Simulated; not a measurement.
# ZrC, revPBE: a self-consistent calculation at fixed positions

Program: an electronic-structure code (development build), plane waves with its own PAW datasets. The cell is a slab in vacuum. It was generated, and needn't be a real material.

## Input

Lengths are in Å, energies in eV and positions fractional. Keys for the starting density, mixing and convergence are left out.

```yaml
crystal:
  lattice:
    - [3.251119, 0.0, 0.0]
    - [-1.579258, 2.895366, 0.0]
    - [0.0, 0.0, 18.38419484]
  atoms:
    - { symbol: Zr, position: [0.273944, 0.759557, 0.53764633] }
    - { symbol: C, position: [0.632653, 0.455253, 0.46235367] }
kpoints:
  mp_grid: { grid: [6, 6, 1], shift: [0.0, 0.5, 0.0] }
magnetization:
  spin_polarized: false
scf:
  occupations: { method: methfessel_paxton, width: 0.2353 }
  lower_state_search: "off"
hamiltonian:
  pseudopotentials: { kind: paw }
  xc: revpbe
efield:
  axis: 3
  dipole_correction: true
basis:
  ecutwfc: 420
```

## Result

- Free energy: -4436.9807 eV per cell, -2218.4903 eV per atom (its zero depends on the PAW datasets)
- Energy extrapolated to zero smearing: -4436.9822 eV per cell
- Valence electrons: 16
- k-points at the start of the run: 18
- Spin: not polarised

Electrons near each atom are the smooth valence density's integral over a sphere (radii in Å: Zr 1.40, C 1.06). The spheres may overlap, only waves up to 11 Å⁻¹ are summed, and the values aren't ionic charges.

| Atom | Electrons |
|---|---|
| Zr 1 | 10.06 |
| C 2 | 3.35 |

Long-wave Fourier components of the smooth valence density, as its integral over the cell times exp(-iG·r), in electrons:

| h k l | d, Å | Re | Im |
|---|---|---|---|
| 0 0 1 | 18.384 | -15.2 | 1.76 |
| 0 0 2 | 9.192 | 13.1 | -3.16 |
| 0 0 3 | 6.128 | -10.2 | 4.01 |
| 0 0 4 | 4.596 | 6.96 | -4.32 |
| 0 0 5 | 3.677 | -3.96 | 4.22 |
| 0 0 6 | 3.064 | 1.43 | -3.82 |
| 0 1 0 | 2.895 | -1.77 | 4.99 |
| 0 1 1 | 2.860 | 0.30 | -4.26 |
| 0 1 -1 | 2.860 | 3.11 | -5.32 |
| 1 0 0 | 2.854 | -2.28 | -3.81 |
| 1 0 1 | 2.820 | 3.75 | 3.77 |
| 1 0 -1 | 2.820 | 0.62 | 3.55 |
| 1 -1 0 | 2.816 | -4.43 | -1.42 |
| 1 -1 1 | 2.783 | 3.75 | -0.06 |

This state isn't known to be the ground state.
